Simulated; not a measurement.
# HgS4Ag, PBE: a self-consistent calculation at fixed positions

Program: an electronic-structure code (development build), plane waves with its own PAW datasets. The cell is a known structure type with other elements put in, then strained and with its atoms displaced. It was generated, and needn't be a real material.

## Input

Lengths are in Å, energies in eV and positions fractional. Keys for the starting density, mixing and convergence are left out.

```yaml
crystal:
  lattice:
    - [-0.014638, -0.130892, 4.194486]
    - [5.672595, -5.772492, 2.251353]
    - [5.554366, 5.639625, -2.290163]
  atoms:
    - { symbol: Hg, position: [0.041163, 0.013374, 0.996273] }
    - { symbol: S, position: [0.412443, 0.996128, 0.283509] }
    - { symbol: S, position: [0.619701, 0.256739, 0.001705] }
    - { symbol: S, position: [0.20079, 0.960535, 0.713261] }
    - { symbol: S, position: [0.861566, 0.708212, 0.01354] }
    - { symbol: Ag, position: [0.680031, 0.493765, 0.445267] }
kpoints:
  mp_grid: { grid: [5, 3, 3], shift: [0.0, 0.0, 0.0] }
magnetization:
  spin_polarized: false
scf:
  occupations: { method: fermi_dirac }
  lower_state_search: "off"
hamiltonian:
  pseudopotentials: { kind: paw }
  xc: pbe
basis:
  ecutwfc: 420
```

## Result

- Free energy: -25002.8238 eV per cell, -4167.1373 eV per atom (its zero depends on the PAW datasets)
- Energy extrapolated to zero smearing: -25002.5724 eV per cell
- Valence electrons: 63
- k-points at the start of the run: 23
- Spin: not polarised

Electrons near each atom are the smooth valence density's integral over a sphere (radii in Å: Hg 1.40, S 1.32, Ag 1.40). The spheres may overlap, only waves up to 11 Å⁻¹ are summed, and the values aren't ionic charges.

| Atom | Electrons |
|---|---|
| Hg 1 | 18.64 |
| S 2 | 4.94 |
| S 3 | 5.04 |
| S 4 | 4.86 |
| S 5 | 4.79 |
| Ag 6 | 17.64 |

Long-wave Fourier components of the smooth valence density, as its integral over the cell times exp(-iG·r), in electrons:

| h k l | d, Å | Re | Im |
|---|---|---|---|
| 0 1 0 | 8.047 | 9.76 | -0.97 |
| 0 0 1 | 7.857 | 10.2 | -6.05 |
| 0 1 -1 | 5.631 | 29.9 | -7.24 |
| 0 1 1 | 5.612 | 28.1 | 4.60 |
| 0 2 0 | 4.024 | 29.6 | -0.98 |
| 1 1 -1 | 4.008 | 10.3 | 9.42 |
| 1 0 -1 | 3.934 | 13.9 | -16.2 |
| 0 0 2 | 3.928 | 26.7 | 9.21 |
| 1 1 0 | 3.914 | 18.9 | -19.0 |
| 1 0 0 | 3.849 | 5.70 | 9.33 |
| 0 2 -1 | 3.586 | -5.70 | -0.65 |
| 0 2 1 | 3.576 | -7.73 | -9.65 |
| 0 1 -2 | 3.535 | -4.79 | 5.62 |
| 0 1 2 | 3.526 | -2.38 | -10.7 |

This state isn't known to be the ground state.
